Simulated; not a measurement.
# Al2HgSe4, a composed functional: a self-consistent calculation at fixed positions

Program: an electronic-structure code (development build), plane waves with its own PAW datasets. The cell is strained, with displaced atoms. It was generated, and needn't be a real material.

## Input

Lengths are in Å, energies in eV and positions fractional. Keys for the starting density, mixing and convergence are left out.

```yaml
crystal:
  lattice:
    - [0.039871, 5.913426, -0.063804]
    - [5.775962, 0.039871, -0.033863]
    - [2.939774, 3.036674, -5.577829]
  atoms:
    - { symbol: Al, position: [0.746734, 0.257116, 0.495268] }
    - { symbol: Hg, position: [0.988072, 0.988199, 0.012711] }
    - { symbol: Se, position: [0.397502, 0.412536, 0.726066] }
    - { symbol: Se, position: [0.588662, 0.127409, 0.276123] }
    - { symbol: Se, position: [0.869237, 0.85917, 0.728894] }
    - { symbol: Se, position: [0.143331, 0.600509, 0.278878] }
    - { symbol: Al, position: [0.50094, 0.500903, 0.99563] }
kpoints:
  mp_grid: { grid: [4, 4, 3], shift: [0.0, 0.0, 0.0] }
magnetization:
  spin_polarized: false
scf:
  occupations: { method: fermi_dirac }
  lower_state_search: "off"
hamiltonian:
  pseudopotentials: { kind: paw }
  xc: { exchange: r2scan, correlation: pbesol }
basis:
  ecutwfc: 500
```

## Result

- Free energy: -36869.3685 eV per cell, -5267.0526 eV per atom (its zero depends on the PAW datasets)
- Energy extrapolated to zero smearing: -36869.3685 eV per cell
- Valence electrons: 90
- k-points at the start of the run: 26
- Spin: not polarised

Electrons near each atom are the smooth valence density's integral over a sphere (radii in Å: Al 1.40, Hg 1.40, Se 1.40). The spheres may overlap, only waves up to 11 Å⁻¹ are summed, and the values aren't ionic charges.

| Atom | Electrons |
|---|---|
| Al 1 | 2.04 |
| Hg 2 | 18.52 |
| Se 3 | 15.12 |
| Se 4 | 15.13 |
| Se 5 | 15.11 |
| Se 6 | 15.11 |
| Al 7 | 2.12 |

Long-wave Fourier components of the smooth valence density, as its integral over the cell times exp(-iG·r), in electrons:

| h k l | d, Å | Re | Im |
|---|---|---|---|
| 0 0 1 | 5.528 | 8.19 | -1.20 |
| 1 0 1 | 5.261 | 10.8 | 0.54 |
| 1 0 0 | 5.167 | 10.3 | 1.08 |
| 0 1 1 | 5.143 | 11.0 | -0.30 |
| 0 1 0 | 5.095 | 10.4 | 1.49 |
| 1 1 1 | 4.159 | 15.9 | -0.66 |
| 1 -1 0 | 4.104 | 15.9 | 0.66 |
| 1 1 2 | 3.361 | 13.5 | -45.3 |
| 1 -1 1 | 3.306 | 15.2 | 43.9 |
| 1 1 0 | 3.287 | 14.3 | 47.0 |
| 1 -1 -1 | 3.284 | 15.2 | -43.9 |
| 1 0 2 | 3.158 | 17.5 | 0.42 |
| 0 1 2 | 3.123 | 16.5 | -2.53 |
| 1 0 -1 | 3.098 | 17.1 | 0.98 |

This state isn't known to be the ground state.
